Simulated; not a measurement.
# W4P4, PBE: a self-consistent calculation at fixed positions

Program: an electronic-structure code (development build), plane waves with its own PAW datasets. The cell is strained, with displaced atoms. It was generated, and needn't be a real material.

## Input

Lengths are in Å, energies in eV and positions fractional. Keys for the starting density, mixing and convergence are left out.

```yaml
crystal:
  lattice:
    - [6.20523, -0.175427, 0.028904]
    - [-0.161267, 5.856628, 0.056324]
    - [0.015049, 0.031901, 3.291828]
  atoms:
    - { symbol: W, position: [0.173956, 0.995459, 0.246019] }
    - { symbol: W, position: [0.827347, 0.007015, 0.739603] }
    - { symbol: W, position: [0.674024, 0.500178, 0.742544] }
    - { symbol: W, position: [0.32487, 0.502328, 0.248271] }
    - { symbol: P, position: [0.62408, 0.202438, 0.244567] }
    - { symbol: P, position: [0.382414, 0.794172, 0.754182] }
    - { symbol: P, position: [0.117858, 0.302296, 0.742371] }
    - { symbol: P, position: [0.874579, 0.701555, 0.226886] }
kpoints:
  mp_grid: { grid: [3, 3, 6], shift: [0.0, 0.0, 0.0] }
magnetization:
  spin_polarized: false
scf:
  occupations: { method: fermi_dirac }
  lower_state_search: "off"
hamiltonian:
  pseudopotentials: { kind: paw }
  xc: pbe
basis:
  ecutwfc: 420
```

## Result

- Free energy: -44562.6183 eV per cell, -5570.3273 eV per atom (its zero depends on the PAW datasets)
- Energy extrapolated to zero smearing: -44562.5516 eV per cell
- Valence electrons: 76
- k-points at the start of the run: 28
- Spin: not polarised

Electrons near each atom are the smooth valence density's integral over a sphere (radii in Å: W 1.40, P 1.39). The spheres may overlap, only waves up to 11 Å⁻¹ are summed, and the values aren't ionic charges.

| Atom | Electrons |
|---|---|
| W 1 | 12.78 |
| W 2 | 12.85 |
| W 3 | 12.92 |
| W 4 | 12.91 |
| P 5 | 5.19 |
| P 6 | 5.20 |
| P 7 | 5.27 |
| P 8 | 5.29 |

Long-wave Fourier components of the smooth valence density, as its integral over the cell times exp(-iG·r), in electrons:

| h k l | d, Å | Re | Im |
|---|---|---|---|
| 1 0 0 | 6.198 | 0.15 | 0.17 |
| 0 1 0 | 5.849 | -0.23 | 0.06 |
| 1 -1 0 | 4.378 | 15.2 | 0.40 |
| 1 1 0 | 4.140 | 16.3 | -0.23 |
| 0 0 1 | 3.291 | -0.28 | 0.01 |
| 2 0 0 | 3.099 | -17.1 | 0.01 |
| 0 2 0 | 2.924 | 22.9 | -0.47 |
| 1 0 1 | 2.919 | -20.6 | -0.66 |
| 1 0 -1 | 2.895 | 20.4 | -0.71 |
| 0 1 1 | 2.893 | 0.54 | 0.25 |
| 0 1 -1 | 2.845 | -0.62 | 0.40 |
| 2 -1 0 | 2.804 | 5.63 | 0.14 |
| 1 -2 0 | 2.704 | -2.69 | -0.20 |
| 2 1 0 | 2.677 | -4.52 | 0.09 |

This state isn't known to be the ground state.
